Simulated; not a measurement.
# LaTe, r2SCAN: a self-consistent calculation at fixed positions

Program: an electronic-structure code (development build), plane waves with its own PAW datasets. The cell is a known structure type with other elements put in, at an estimated volume. It was generated, and needn't be a real material.

## Input

Lengths are in Å, energies in eV and positions fractional. Keys for the starting density, mixing and convergence are left out.

```yaml
crystal:
  lattice:
    - [0.0, 3.294124, 3.294124]
    - [3.294124, 0.0, 3.294124]
    - [3.294124, 3.294124, 0.0]
  atoms:
    - { symbol: La, position: [0.0, 0.0, 0.0] }
    - { symbol: Te, position: [0.5, 0.5, 0.5] }
kpoints:
  mp_grid: { grid: [5, 5, 5], shift: [0.0, 0.0, 0.0] }
magnetization:
  spin_polarized: false
scf:
  occupations: { method: cold, width: 0.0114 }
  lower_state_search: "off"
hamiltonian:
  pseudopotentials: { kind: paw }
  xc: r2scan
basis:
  ecutwfc: 500
```

## Result

- Free energy: -13263.1499 eV per cell, -6631.5749 eV per atom (its zero depends on the PAW datasets)
- Energy extrapolated to zero smearing: -13263.1496 eV per cell
- Valence electrons: 27
- k-points at the start of the run: 10
- Spin: not polarised

Electrons near each atom are the smooth valence density's integral over a sphere (radii in Å: La 1.40, Te 1.40). The spheres may overlap, only waves up to 11 Å⁻¹ are summed, and the values aren't ionic charges.

| Atom | Electrons |
|---|---|
| La 1 | 8.15 |
| Te 2 | 14.24 |

Long-wave Fourier components of the smooth valence density, as its integral over the cell times exp(-iG·r), in electrons:

| h k l | d, Å | Re | Im |
|---|---|---|---|
| 1 1 1 | 3.804 | -5.75 | 0.00 |
| 0 0 1 | 3.804 | -5.75 | 0.00 |
| 0 1 0 | 3.804 | -5.75 | 0.00 |
| 1 0 0 | 3.804 | -5.75 | 0.00 |
| 0 1 1 | 3.294 | 14.7 | 0.00 |
| 1 0 1 | 3.294 | 14.7 | 0.00 |
| 1 1 0 | 3.294 | 14.7 | 0.00 |
| 1 1 2 | 2.329 | 9.55 | 0.00 |
| 1 -1 0 | 2.329 | 9.55 | 0.00 |
| 0 1 -1 | 2.329 | 9.55 | 0.00 |
| 1 0 -1 | 2.329 | 9.55 | 0.00 |
| 1 2 1 | 2.329 | 9.55 | 0.00 |
| 2 1 1 | 2.329 | 9.55 | 0.00 |
| 0 1 2 | 1.986 | -4.45 | 0.00 |

This state isn't known to be the ground state.
